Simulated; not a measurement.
# Cu2S2Fe2O2, LDA: a self-consistent calculation at fixed positions

Program: an electronic-structure code (development build), plane waves with its own PAW datasets. The cell is strained, with displaced atoms. It was generated, and needn't be a real material.

## Input

Lengths are in Å, energies in eV and positions fractional. Keys for the starting density, mixing and convergence are left out.

```yaml
crystal:
  lattice:
    - [3.833251, 0.160396, -0.001707]
    - [0.160396, 3.729657, -0.048183]
    - [-0.003861, -0.108987, 8.999944]
  atoms:
    - { symbol: Cu, position: [0.771704, 0.205115, 0.504378], spin: 1, spin_axis: [1.0, 0.0, 0.0] }
    - { symbol: Cu, position: [0.250635, 0.710977, 0.523153], spin: 1, spin_axis: [-0.5, 0.86602, 0.0] }
    - { symbol: S, position: [0.271767, 0.229968, 0.333477] }
    - { symbol: S, position: [0.716424, 0.748492, 0.661243] }
    - { symbol: Fe, position: [0.27937, 0.73435, 0.016873], spin: 4, spin_axis: [-0.49999, -0.86603, 0.0] }
    - { symbol: Fe, position: [0.810518, 0.206695, 0.000326], spin: 4, spin_axis: [1.0, 1.0e-05, 0.0] }
    - { symbol: O, position: [0.213737, 0.278877, 0.926682] }
    - { symbol: O, position: [0.720079, 0.756682, 0.069338] }
kpoints:
  mp_grid: { grid: [5, 5, 2], shift: [0.5, 0.0, 0.0] }
magnetization:
  noncollinear: true
  spin_orbit: false
scf:
  occupations: { method: fermi_dirac }
hamiltonian:
  pseudopotentials: { kind: paw }
  xc: lda
basis:
  ecutwfc: 420
```

## Result

- Free energy: -24797.4397 eV per cell, -3099.6800 eV per atom (its zero depends on the PAW datasets)
- Energy extrapolated to zero smearing: -24797.3058 eV per cell
- Valence electrons: 94
- k-points at the start of the run: 26
- Spin: spinor wavefunctions
- Total spin moment of the cell: about (0.9, -1.7, 0.0) μB

Electrons near each atom are the smooth valence density's integral over a sphere (radii in Å: Cu 1.40, S 1.32, Fe 1.40, O 0.95). The spheres may overlap, only waves up to 11 Å⁻¹ are summed, and the values aren't ionic charges. The spin moments are the program's own, under a smooth weight round each atom that overlaps its neighbours', so an atom can show some of a neighbour's spin and they needn't add up to the total.

| Atom | Electrons | Spin moment (x, y, z), μB |
|---|---|---|
| Cu 1 | 18.66 | 0.01, -0.01, 0.00 |
| Cu 2 | 18.71 | 0.00, -0.02, 0.00 |
| S 3 | 5.13 | 0.00, -0.03, 0.00 |
| S 4 | 5.33 | 0.01, -0.01, 0.00 |
| Fe 5 | 16.13 | -1.92, -2.10, 0.00 |
| Fe 6 | 16.30 | 2.67, 0.66, 0.00 |
| O 7 | 5.67 | 0.23, -0.12, 0.00 |
| O 8 | 5.70 | 0.04, -0.23, 0.00 |

Long-wave Fourier components of the smooth valence density, as its integral over the cell times exp(-iG·r), in electrons:

| h k l | d, Å | Re | Im |
|---|---|---|---|
| 0 0 1 | 8.998 | -1.30 | 1.55 |
| 0 0 2 | 4.499 | 61.6 | -8.50 |
| 1 0 0 | 3.823 | 3.47 | -0.85 |
| 0 1 0 | 3.719 | 2.45 | 0.67 |
| 1 0 1 | 3.519 | 0.25 | 0.33 |
| 1 0 -1 | 3.518 | 1.84 | -1.54 |
| 0 1 -1 | 3.468 | 2.52 | 1.48 |
| 0 1 1 | 3.407 | -0.96 | -0.79 |
| 0 0 3 | 2.999 | 1.51 | 4.10 |
| 1 0 2 | 2.914 | 9.74 | 2.28 |
| 1 0 -2 | 2.912 | -0.74 | -1.45 |
| 0 1 -2 | 2.902 | -14.3 | -0.50 |
| 0 1 2 | 2.832 | 18.1 | 0.50 |
| 1 1 0 | 2.786 | 36.3 | 1.95 |

This state isn't known to be the ground state.
